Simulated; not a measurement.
# YNaS2, PBE: a self-consistent calculation at fixed positions

Program: an electronic-structure code (development build), plane waves with its own PAW datasets. The cell matches entry 2019542 of the Crystallography Open Database, at 1.008 times its volume per atom.

## Input

Lengths are in Å, energies in eV and positions fractional. Keys for the starting density, mixing and convergence are left out.

```yaml
crystal:
  lattice:
    - [3.971125, 0.0, 0.0]
    - [-1.985563, 3.439098, 0.0]
    - [-1.985563, 1.146366, 6.640264]
  atoms:
    - { symbol: "Y", position: [0.5, 0.5, 0.5] }
    - { symbol: Na, position: [0.0, 0.0, 0.0] }
    - { symbol: S, position: [0.2426, 0.7574, 0.7278] }
    - { symbol: S, position: [0.7574, 0.2426, 0.2722] }
kpoints:
  mp_grid: { grid: [5, 5, 3], shift: [0.5, 0.5, 0.0] }
magnetization:
  spin_polarized: false
scf:
  occupations: { method: fermi_dirac }
  lower_state_search: "off"
hamiltonian:
  pseudopotentials: { kind: paw }
  xc: pbe
basis:
  ecutwfc: 420
```

## Result

- Free energy: -7146.7216 eV per cell, -1786.6804 eV per atom (its zero depends on the PAW datasets)
- Energy extrapolated to zero smearing: -7146.7216 eV per cell
- Valence electrons: 32
- k-points at the start of the run: 24
- Spin: not polarised

Electrons near each atom are the smooth valence density's integral over a sphere (radii in Å: Y 1.40, Na 1.40, S 1.32). The spheres may overlap, only waves up to 11 Å⁻¹ are summed, and the values aren't ionic charges.

| Atom | Electrons |
|---|---|
| Y 1 | 8.84 |
| Na 2 | 8.26 |
| S 3 | 5.41 |
| S 4 | 5.41 |

Long-wave Fourier components of the smooth valence density, as its integral over the cell times exp(-iG·r), in electrons:

| h k l | d, Å | Re | Im |
|---|---|---|---|
| 0 0 1 | 6.640 | -2.27 | 0.00 |
| 1 0 0 | 3.389 | 1.37 | 0.00 |
| 1 -1 -1 | 3.389 | 1.37 | 0.00 |
| 0 1 0 | 3.389 | 1.37 | 0.00 |
| 0 0 2 | 3.320 | 6.68 | 0.00 |
| 1 0 -1 | 3.251 | 6.43 | 0.00 |
| 1 -1 0 | 3.251 | 6.43 | 0.00 |
| 0 1 1 | 3.251 | 6.43 | 0.00 |
| 1 0 1 | 2.830 | 16.1 | 0.00 |
| 1 -1 -2 | 2.830 | 16.1 | 0.00 |
| 0 1 -1 | 2.830 | 16.1 | 0.00 |
| 1 0 -2 | 2.603 | 2.83 | 0.00 |
| 1 -1 1 | 2.603 | 2.82 | 0.00 |
| 0 1 2 | 2.603 | 2.83 | 0.00 |

This state isn't known to be the ground state.
